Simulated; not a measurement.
# Ga4Cl8H4, a composed functional: a self-consistent calculation at fixed positions

Program: an electronic-structure code (development build), plane waves with its own PAW datasets. The cell is a known structure type with other elements put in, at an estimated volume, with no exact symmetry. It was generated, and needn't be a real material.

## Input

Lengths are in Å, energies in eV and positions fractional. Keys for the starting density, mixing and convergence are left out.

```yaml
crystal:
  lattice:
    - [6.36769622, 0.12199328, 0.04898947]
    - [3.06650626, -6.25530667, -0.00306786]
    - [0.54552232, -0.03369731, -9.85456136]
  atoms:
    - { symbol: Ga, position: [0.355819, 0.712176, 0.447923] }
    - { symbol: Ga, position: [0.921243, 0.735361, 0.063695] }
    - { symbol: Ga, position: [0.682522, 0.235906, 0.596476] }
    - { symbol: Ga, position: [0.086398, 0.252334, 0.926358] }
    - { symbol: Cl, position: [0.969196, 0.790468, 0.410055] }
    - { symbol: Cl, position: [0.239114, 0.780364, 0.081895] }
    - { symbol: Cl, position: [0.034266, 0.211984, 0.567493] }
    - { symbol: Cl, position: [0.763384, 0.222951, 0.910719] }
    - { symbol: Cl, position: [0.437965, 0.629746, 0.642615] }
    - { symbol: Cl, position: [0.911784, 0.633544, 0.854085] }
    - { symbol: Cl, position: [0.581807, 0.351849, 0.37118] }
    - { symbol: Cl, position: [0.051359, 0.359767, 0.152715] }
    - { symbol: H, position: [0.404578, 0.896161, 0.371805] }
    - { symbol: H, position: [0.695999, 0.894687, 0.114551] }
    - { symbol: H, position: [0.605521, 0.111116, 0.626016] }
    - { symbol: H, position: [0.286806, 0.113812, 0.861941] }
kpoints:
  mp_grid: { grid: [3, 3, 2], shift: [0.5, 0.5, 0.0] }
magnetization:
  spin_polarized: false
scf:
  occupations: { method: fermi_dirac }
  lower_state_search: "off"
hamiltonian:
  pseudopotentials: { kind: paw }
  xc: { exchange: r2scan, correlation: pbe }
basis:
  ecutwfc: 500
```

## Result

- Free energy: -23903.5154 eV per cell, -1493.9697 eV per atom (its zero depends on the PAW datasets)
- Energy extrapolated to zero smearing: -23903.5154 eV per cell
- Valence electrons: 112
- k-points at the start of the run: 10
- Spin: not polarised

Electrons near each atom are the smooth valence density's integral over a sphere (radii in Å: Ga 1.40, Cl 1.28, H 0.66). The spheres may overlap, only waves up to 11 Å⁻¹ are summed, and the values aren't ionic charges.

| Atom | Electrons |
|---|---|
| Ga 1 | 12.38 |
| Ga 2 | 12.29 |
| Ga 3 | 12.45 |
| Ga 4 | 12.31 |
| Cl 5 | 6.23 |
| Cl 6 | 6.26 |
| Cl 7 | 6.27 |
| Cl 8 | 6.29 |
| Cl 9 | 6.40 |
| Cl 10 | 6.28 |
| Cl 11 | 6.26 |
| Cl 12 | 6.22 |
| H 13 | 0.64 |
| H 14 | 0.71 |
| H 15 | 0.96 |
| H 16 | 0.78 |

Long-wave Fourier components of the smooth valence density, as its integral over the cell times exp(-iG·r), in electrons:

| h k l | d, Å | Re | Im |
|---|---|---|---|
| 0 0 1 | 9.858 | -0.60 | 3.34 |
| 0 1 0 | 6.313 | -10.4 | -0.94 |
| 1 0 0 | 5.767 | 18.5 | 2.70 |
| 1 1 0 | 5.593 | 18.1 | -1.02 |
| 0 1 1 | 5.337 | 18.5 | 1.18 |
| 0 1 -1 | 5.296 | -18.0 | -0.62 |
| 1 0 1 | 5.066 | 23.3 | -1.58 |
| 1 1 1 | 4.963 | -24.9 | 1.25 |
| 0 0 2 | 4.929 | 33.0 | -1.22 |
| 1 0 -1 | 4.894 | 39.2 | 1.47 |
| 1 1 -1 | 4.772 | -38.5 | -2.62 |
| 0 1 2 | 3.901 | 2.94 | 3.02 |
| 0 1 -2 | 3.869 | 1.44 | 5.90 |
| 1 0 2 | 3.822 | 15.0 | -1.74 |

This state isn't known to be the ground state.
